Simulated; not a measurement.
# C2Ce, r2SCAN with spin-orbit coupling: a self-consistent calculation at fixed positions

Program: an electronic-structure code (development build), plane waves with its own PAW datasets. The cell is a known structure type with other elements put in, at an estimated volume. It was generated, and needn't be a real material.

## Input

Lengths are in Å, energies in eV and positions fractional. Keys for the starting density, mixing and convergence are left out.

```yaml
crystal:
  lattice:
    - [0.0, 3.848543, 0.0]
    - [3.848543, 0.0, 0.0]
    - [1.924272, 1.924272, -3.218873]
  atoms:
    - { symbol: C, position: [0.399, 0.399, 0.202] }
    - { symbol: C, position: [0.601, 0.601, 0.798] }
    - { symbol: Ce, position: [0.0, 0.0, 0.0], spin: 1, spin_axis: [0.45652, 0.45652, -0.76366] }
kpoints:
  mp_grid: { grid: [5, 5, 6], shift: [0.0, 0.0, 0.5] }
magnetization:
  noncollinear: true
  spin_orbit: true
scf:
  occupations: { method: methfessel_paxton, width: 0.0382 }
hamiltonian:
  pseudopotentials: { kind: paw_fr }
  xc: r2scan
basis:
  ecutwfc: 500
```

## Result

- Free energy: -7079.3055 eV per cell, -2359.7685 eV per atom (its zero depends on the PAW datasets)
- Energy extrapolated to zero smearing: -7079.3055 eV per cell
- Valence electrons: 20
- k-points at the start of the run: 45
- Spin: spinor wavefunctions
- Total spin moment of the cell: about (0.5, 0.5, -0.8) μB

Electrons near each atom are the smooth valence density's integral over a sphere (radii in Å: C 1.06, Ce 1.40). The spheres may overlap, only waves up to 11 Å⁻¹ are summed, and the values aren't ionic charges. The spin moments are the program's own, under a smooth weight round each atom that overlaps its neighbours', so an atom can show some of a neighbour's spin and they needn't add up to the total.

| Atom | Electrons | Spin moment (x, y, z), μB |
|---|---|---|
| C 1 | 4.22 | 0.02, 0.02, -0.03 |
| C 2 | 4.22 | 0.02, 0.02, -0.03 |
| Ce 3 | 9.29 | 0.35, 0.35, -0.59 |

Long-wave Fourier components of the smooth valence density, as its integral over the cell times exp(-iG·r), in electrons:

| h k l | d, Å | Re | Im |
|---|---|---|---|
| 0 1 1 | 3.303 | 1.12 | 0.00 |
| 1 0 1 | 3.303 | 1.12 | 0.00 |
| 0 1 0 | 3.303 | 1.12 | 0.00 |
| 1 0 0 | 3.303 | 1.12 | 0.00 |
| 0 0 1 | 3.219 | 6.33 | 0.00 |
| 1 -1 0 | 2.721 | 8.20 | 0.00 |
| 1 1 1 | 2.721 | 8.18 | 0.00 |
| 1 1 2 | 2.078 | 2.58 | 0.00 |
| 1 -1 1 | 2.078 | 2.58 | 0.00 |
| 1 -1 -1 | 2.078 | 2.58 | 0.00 |
| 1 1 0 | 2.078 | 2.58 | 0.00 |
| 0 2 1 | 1.924 | 3.45 | 0.00 |
| 2 0 1 | 1.924 | 3.45 | 0.00 |
| 0 1 2 | 1.874 | 1.69 | 0.00 |

This state isn't known to be the ground state. An open f shell has many self-consistent states, and a run often ends in a higher one.
